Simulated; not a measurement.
# O8Zr4, r2SCAN: a self-consistent calculation at fixed positions

Program: an electronic-structure code (development build), plane waves with its own PAW datasets. The cell is disordered. It was generated, and needn't be a real material.

## Input

Lengths are in Å, energies in eV and positions fractional. Keys for the starting density, mixing and convergence are left out.

```yaml
crystal:
  lattice:
    - [6.265112, -0.189544, 0.044916]
    - [0.125733, 5.386489, -0.176309]
    - [0.409119, -0.457882, 4.211003]
  atoms:
    - { symbol: O, position: [0.870665, 0.978936, 0.103434] }
    - { symbol: O, position: [0.340814, 0.56613, 0.273458] }
    - { symbol: O, position: [0.415719, 0.294039, 0.802294] }
    - { symbol: O, position: [0.781044, 0.420844, 0.413933] }
    - { symbol: Zr, position: [0.121035, 0.866472, 0.62595] }
    - { symbol: Zr, position: [0.063083, 0.385138, 0.999633] }
    - { symbol: Zr, position: [0.647142, 0.624315, 0.931456] }
    - { symbol: Zr, position: [0.498222, 0.159354, 0.265105] }
    - { symbol: O, position: [0.932547, 0.171046, 0.421065] }
    - { symbol: O, position: [0.49119, 0.88481, 0.636771] }
    - { symbol: O, position: [0.806726, 0.726473, 0.411954] }
    - { symbol: O, position: [0.723932, 0.027259, 0.801] }
kpoints:
  mp_grid: { grid: [3, 4, 4], shift: [0.5, 0.0, 0.0] }
magnetization:
  spin_polarized: false
scf:
  occupations: { method: fermi_dirac }
  lower_state_search: "off"
hamiltonian:
  pseudopotentials: { kind: paw }
  xc: r2scan
basis:
  ecutwfc: 500
```

## Result

- Free energy: -21320.0903 eV per cell, -1776.6742 eV per atom (its zero depends on the PAW datasets)
- Energy extrapolated to zero smearing: -21320.0058 eV per cell
- Valence electrons: 96
- k-points at the start of the run: 26
- Spin: not polarised

Electrons near each atom are the smooth valence density's integral over a sphere (radii in Å: O 0.95, Zr 1.40). The spheres may overlap, only waves up to 11 Å⁻¹ are summed, and the values aren't ionic charges.

| Atom | Electrons |
|---|---|
| O 1 | 5.63 |
| O 2 | 5.65 |
| O 3 | 5.71 |
| O 4 | 5.67 |
| Zr 5 | 9.91 |
| Zr 6 | 9.97 |
| Zr 7 | 9.94 |
| Zr 8 | 9.88 |
| O 9 | 5.64 |
| O 10 | 5.65 |
| O 11 | 5.64 |
| O 12 | 5.59 |

Long-wave Fourier components of the smooth valence density, as its integral over the cell times exp(-iG·r), in electrons:

| h k l | d, Å | Re | Im |
|---|---|---|---|
| 1 0 0 | 6.232 | -1.98 | 11.8 |
| 0 1 0 | 5.339 | 2.99 | -2.10 |
| 0 0 1 | 4.191 | -1.23 | -1.04 |
| 1 1 0 | 4.070 | -2.12 | 3.44 |
| 1 -1 0 | 4.040 | 4.38 | 2.85 |
| 1 0 1 | 3.663 | 1.05 | -1.89 |
| 0 1 -1 | 3.542 | -1.08 | -11.8 |
| 1 0 -1 | 3.318 | -4.15 | 2.91 |
| 1 -1 1 | 3.198 | 9.68 | 11.6 |
| 2 0 0 | 3.116 | 4.95 | 3.68 |
| 0 1 1 | 3.096 | -12.7 | 1.41 |
| 1 1 -1 | 2.973 | -10.1 | 6.42 |
| 1 1 1 | 2.869 | -4.62 | 2.75 |
| 2 1 0 | 2.700 | 12.7 | -9.39 |

This state isn't known to be the ground state.
